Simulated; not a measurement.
# Li2SbZn, PBE0: a self-consistent calculation at fixed positions

Program: an electronic-structure code (development build), plane waves with its own PAW datasets. The cell is a known structure type with other elements put in, then strained and with its atoms displaced. It was generated, and needn't be a real material.

## Input

Lengths are in Å, energies in eV and positions fractional. Keys for the starting density, mixing and convergence are left out.

```yaml
crystal:
  lattice:
    - [0.002638, 3.460582, 3.509834]
    - [3.490501, -0.000307, 3.512779]
    - [3.457901, 3.430927, 0.032293]
  atoms:
    - { symbol: Li, position: [0.245099, 0.281093, 0.265662] }
    - { symbol: Li, position: [0.792805, 0.765546, 0.775578] }
    - { symbol: Sb, position: [0.013765, 0.004862, 0.023581] }
    - { symbol: Zn, position: [0.540359, 0.579883, 0.417779] }
kpoints:
  mp_grid: { grid: [3, 3, 3], shift: [0, 0, 0] }
magnetization:
  spin_polarized: false
scf:
  occupations: { method: fermi_dirac }
hamiltonian:
  pseudopotentials: { kind: paw }
  xc: pbe0
basis:
  ecutwfc: 420
```

## Result

The hybrid ran on the mesh above. Its free energy and density were then corrected to a 5×5×5 mesh, by adding the change that a PBE run showed between the two meshes.

- Free energy: -10217.7295 eV per cell, -2554.4324 eV per atom (its zero depends on the PAW datasets)
- Valence electrons: 33
- k-points at the start of the run: 14
- Spin: not polarised

Electrons near each atom are the smooth valence density's integral over a sphere (radii in Å: Li 1.40, Sb 1.40, Zn 1.40). The spheres may overlap, only waves up to 11 Å⁻¹ are summed, and the values aren't ionic charges.

| Atom | Electrons |
|---|---|
| Li 1 | 2.56 |
| Li 2 | 2.61 |
| Sb 3 | 13.06 |
| Zn 4 | 10.92 |

Long-wave Fourier components of the smooth valence density, as its integral over the cell times exp(-iG·r), in electrons:

| h k l | d, Å | Re | Im |
|---|---|---|---|
| 0 1 0 | 4.022 | 2.28 | 4.33 |
| 1 1 1 | 4.021 | 0.67 | -0.36 |
| 1 0 0 | 4.018 | 2.20 | 1.40 |
| 0 0 1 | 3.972 | 2.52 | -6.35 |
| 1 1 0 | 3.495 | 12.7 | -6.36 |
| 0 1 1 | 3.473 | 15.1 | -0.54 |
| 1 0 1 | 3.446 | 14.6 | 1.00 |
| 1 2 1 | 2.476 | 15.4 | -8.91 |
| 2 1 1 | 2.464 | 16.2 | -7.63 |
| 1 -1 0 | 2.457 | 17.7 | 1.52 |
| 1 0 -1 | 2.451 | 15.9 | -4.70 |
| 0 1 -1 | 2.443 | 14.3 | -5.55 |
| 1 1 2 | 2.435 | 16.5 | -2.45 |
| 2 2 1 | 2.113 | 2.64 | 2.86 |

This state isn't known to be the ground state.
